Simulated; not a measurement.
# BaHGeGa, PBE: a self-consistent calculation at fixed positions

Program: an electronic-structure code (development build), plane waves with its own PAW datasets. The cell is a known structure type with other elements put in, at an estimated volume. It was generated, and needn't be a real material.

## Input

Lengths are in Å, energies in eV and positions fractional. Keys for the starting density, mixing and convergence are left out.

```yaml
crystal:
  lattice:
    - [4.400345, 0.0, 0.0]
    - [-2.200173, 3.810813, 0.0]
    - [0.0, 0.0, 5.391408]
  atoms:
    - { symbol: Ba, position: [0.0, 0.0, 0.0] }
    - { symbol: H, position: [0.6667, 0.3333, 0.8759] }
    - { symbol: Ge, position: [0.3333, 0.6667, 0.4555] }
    - { symbol: Ga, position: [0.6667, 0.3333, 0.5423] }
kpoints:
  mp_grid: { grid: [5, 5, 4], shift: [0.0, 0.0, 0.5] }
magnetization:
  spin_polarized: false
scf:
  occupations: { method: fermi_dirac }
  lower_state_search: "off"
hamiltonian:
  pseudopotentials: { kind: paw }
  xc: pbe
basis:
  ecutwfc: 420
```

## Result

- Free energy: -14045.3986 eV per cell, -3511.3497 eV per atom (its zero depends on the PAW datasets)
- Energy extrapolated to zero smearing: -14045.3940 eV per cell
- Valence electrons: 38
- k-points at the start of the run: 30
- Spin: not polarised

Electrons near each atom are the smooth valence density's integral over a sphere (radii in Å: Ba 1.40, H 0.66, Ge 1.40, Ga 1.40). The spheres may overlap, only waves up to 11 Å⁻¹ are summed, and the values aren't ionic charges.

| Atom | Electrons |
|---|---|
| Ba 1 | 7.36 |
| H 2 | 0.67 |
| Ge 3 | 12.95 |
| Ga 4 | 12.09 |

Long-wave Fourier components of the smooth valence density, as its integral over the cell times exp(-iG·r), in electrons:

| h k l | d, Å | Re | Im |
|---|---|---|---|
| 0 0 1 | 5.391 | -15.3 | 0.23 |
| 1 0 0 | 3.811 | -6.13 | 0.00 |
| 0 1 0 | 3.811 | -6.13 | 0.00 |
| 1 -1 0 | 3.811 | -6.14 | 0.00 |
| 1 0 1 | 3.112 | 7.64 | 0.88 |
| 1 0 -1 | 3.112 | 17.5 | 1.07 |
| 0 1 1 | 3.112 | 17.5 | -1.07 |
| 0 1 -1 | 3.112 | 7.64 | -0.88 |
| 1 -1 1 | 3.112 | 17.5 | -1.07 |
| 1 -1 -1 | 3.112 | 7.64 | -0.88 |
| 0 0 2 | 2.696 | 17.7 | 1.15 |
| 0 1 2 | 2.201 | -11.3 | -0.35 |
| 0 1 -2 | 2.201 | 1.39 | 0.57 |
| 1 0 2 | 2.201 | 1.39 | -0.57 |

This state isn't known to be the ground state.
